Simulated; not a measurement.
# Al3Y3Ga2Ni, a composed functional: a self-consistent calculation at fixed positions

Program: an electronic-structure code (development build), plane waves with its own PAW datasets. The cell is a known structure type with other elements put in, then strained and with its atoms displaced. It was generated, and needn't be a real material.

## Input

Lengths are in Å, energies in eV and positions fractional. Keys for the starting density, mixing and convergence are left out.

```yaml
crystal:
  lattice:
    - [3.504549, 6.065456, 0.023794]
    - [-3.591892, 6.115884, 0.020521]
    - [0.001958, 0.015306, 4.211039]
  atoms:
    - { symbol: Al, position: [0.268077, 0.744084, 0.514849] }
    - { symbol: Al, position: [0.737893, 0.009418, 0.471295] }
    - { symbol: Al, position: [0.975679, 0.247753, 0.489005] }
    - { symbol: "Y", position: [0.644574, 0.391369, 0.953885] }
    - { symbol: "Y", position: [0.400353, 0.025351, 0.983892] }
    - { symbol: "Y", position: [0.036734, 0.599061, 0.960358] }
    - { symbol: Ga, position: [0.34855, 0.323452, 0.491834] }
    - { symbol: Ga, position: [0.691233, 0.642817, 0.479972] }
    - { symbol: Ni, position: [0.003819, 0.991825, 0.009407] }
kpoints:
  mp_grid: { grid: [2, 2, 3], shift: [0, 0, 0] }
magnetization:
  spin_polarized: false
scf:
  occupations: { method: fermi_dirac, width: 0.022 }
hamiltonian:
  pseudopotentials: { kind: paw }
  xc: { preset: r2scan0, exx: 0.195 }
basis:
  ecutwfc: 500
```

## Result

The hybrid ran on the mesh above. Its free energy and density were then corrected to a 3×3×4 mesh, by adding the change that an r2SCAN run showed between the two meshes.

- Free energy: -26626.1164 eV per cell, -2958.4574 eV per atom (its zero depends on the PAW datasets)
- Valence electrons: 86
- k-points at the start of the run: 8
- Spin: not polarised

Electrons near each atom are the smooth valence density's integral over a sphere (radii in Å: Al 1.40, Y 1.40, Ga 1.40, Ni 1.38). The spheres may overlap, only waves up to 11 Å⁻¹ are summed, and the values aren't ionic charges.

| Atom | Electrons |
|---|---|
| Al 1 | 1.99 |
| Al 2 | 2.07 |
| Al 3 | 2.10 |
| Y 4 | 8.93 |
| Y 5 | 8.81 |
| Y 6 | 8.86 |
| Ga 7 | 12.30 |
| Ga 8 | 12.27 |
| Ni 9 | 17.67 |

Long-wave Fourier components of the smooth valence density, as its integral over the cell times exp(-iG·r), in electrons:

| h k l | d, Å | Re | Im |
|---|---|---|---|
| 0 1 0 | 6.170 | 0.83 | -2.47 |
| 1 0 0 | 6.094 | 3.33 | 1.11 |
| 1 1 0 | 6.090 | 2.58 | 1.25 |
| 0 0 1 | 4.211 | 11.5 | 1.59 |
| 1 -1 0 | 3.548 | 22.7 | -16.7 |
| 1 2 0 | 3.546 | 22.8 | -6.20 |
| 2 1 0 | 3.502 | 31.0 | 11.8 |
| 0 1 1 | 3.483 | 21.7 | -1.26 |
| 1 1 1 | 3.475 | 18.7 | 0.88 |
| 0 1 -1 | 3.474 | 20.2 | 2.81 |
| 1 0 1 | 3.472 | 20.7 | -2.15 |
| 1 0 -1 | 3.457 | 20.1 | -1.55 |
| 1 1 -1 | 3.452 | 20.5 | 0.41 |
| 0 2 0 | 3.085 | 13.3 | -1.86 |

This state isn't known to be the ground state.
